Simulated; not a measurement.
# IrRb2F6, PBEsol: a self-consistent calculation at fixed positions

Program: an electronic-structure code (development build), plane waves with its own PAW datasets. The cell is a known structure type with other elements put in, then strained and with its atoms displaced. It was generated, and needn't be a real material.

## Input

Lengths are in Å, energies in eV and positions fractional. Keys for the starting density, mixing and convergence are left out.

```yaml
crystal:
  lattice:
    - [6.112427, 0.007544, 0.010612]
    - [-3.04968, 5.289358, 0.007196]
    - [0.008515, 0.011583, 4.901623]
  atoms:
    - { symbol: Ir, position: [0.992156, 0.007313, 0.503897] }
    - { symbol: Rb, position: [0.670701, 0.318879, 0.202631] }
    - { symbol: Rb, position: [0.304209, 0.649534, 0.78236] }
    - { symbol: F, position: [0.148938, 0.281286, 0.255817] }
    - { symbol: F, position: [0.691683, 0.842309, 0.273598] }
    - { symbol: F, position: [0.15416, 0.85814, 0.315525] }
    - { symbol: F, position: [0.272823, 0.132083, 0.710512] }
    - { symbol: F, position: [0.859849, 0.703346, 0.709257] }
    - { symbol: F, position: [0.852065, 0.167332, 0.714353] }
kpoints:
  mp_grid: { grid: [4, 4, 4], shift: [0.0, 0.5, 0.5] }
magnetization:
  spin_polarized: false
scf:
  occupations: { method: fermi_dirac }
  lower_state_search: "off"
hamiltonian:
  pseudopotentials: { kind: paw }
  xc: pbesol
basis:
  ecutwfc: 420
```

## Result

- Free energy: -23037.9581 eV per cell, -2559.7731 eV per atom (its zero depends on the PAW datasets)
- Energy extrapolated to zero smearing: -23037.8282 eV per cell
- Valence electrons: 77
- k-points at the start of the run: 32
- Spin: not polarised

Electrons near each atom are the smooth valence density's integral over a sphere (radii in Å: Ir 1.40, Rb 1.40, F 0.96). The spheres may overlap, only waves up to 11 Å⁻¹ are summed, and the values aren't ionic charges.

| Atom | Electrons |
|---|---|
| Ir 1 | 17.16 |
| Rb 2 | 7.44 |
| Rb 3 | 7.44 |
| F 4 | 6.73 |
| F 5 | 6.70 |
| F 6 | 6.74 |
| F 7 | 6.79 |
| F 8 | 6.73 |
| F 9 | 6.74 |

Long-wave Fourier components of the smooth valence density, as its integral over the cell times exp(-iG·r), in electrons:

| h k l | d, Å | Re | Im |
|---|---|---|---|
| 1 0 0 | 5.299 | 20.8 | -0.45 |
| 0 1 0 | 5.293 | 19.2 | -1.36 |
| 1 -1 0 | 5.288 | 17.5 | 0.86 |
| 0 0 1 | 4.902 | -18.6 | 0.48 |
| 1 0 1 | 3.608 | -13.1 | 3.09 |
| 0 1 1 | 3.605 | -16.9 | -2.64 |
| 1 -1 1 | 3.596 | -14.0 | 0.15 |
| 1 -1 -1 | 3.594 | -13.6 | 2.14 |
| 1 0 -1 | 3.589 | -16.7 | -2.43 |
| 0 1 -1 | 3.588 | -14.2 | -0.57 |
| 1 1 0 | 3.059 | 9.14 | -1.71 |
| 2 -1 0 | 3.056 | 8.39 | -1.09 |
| 1 -2 0 | 3.053 | 8.59 | -0.41 |
| 2 0 0 | 2.650 | -10.5 | -1.59 |

This state isn't known to be the ground state.
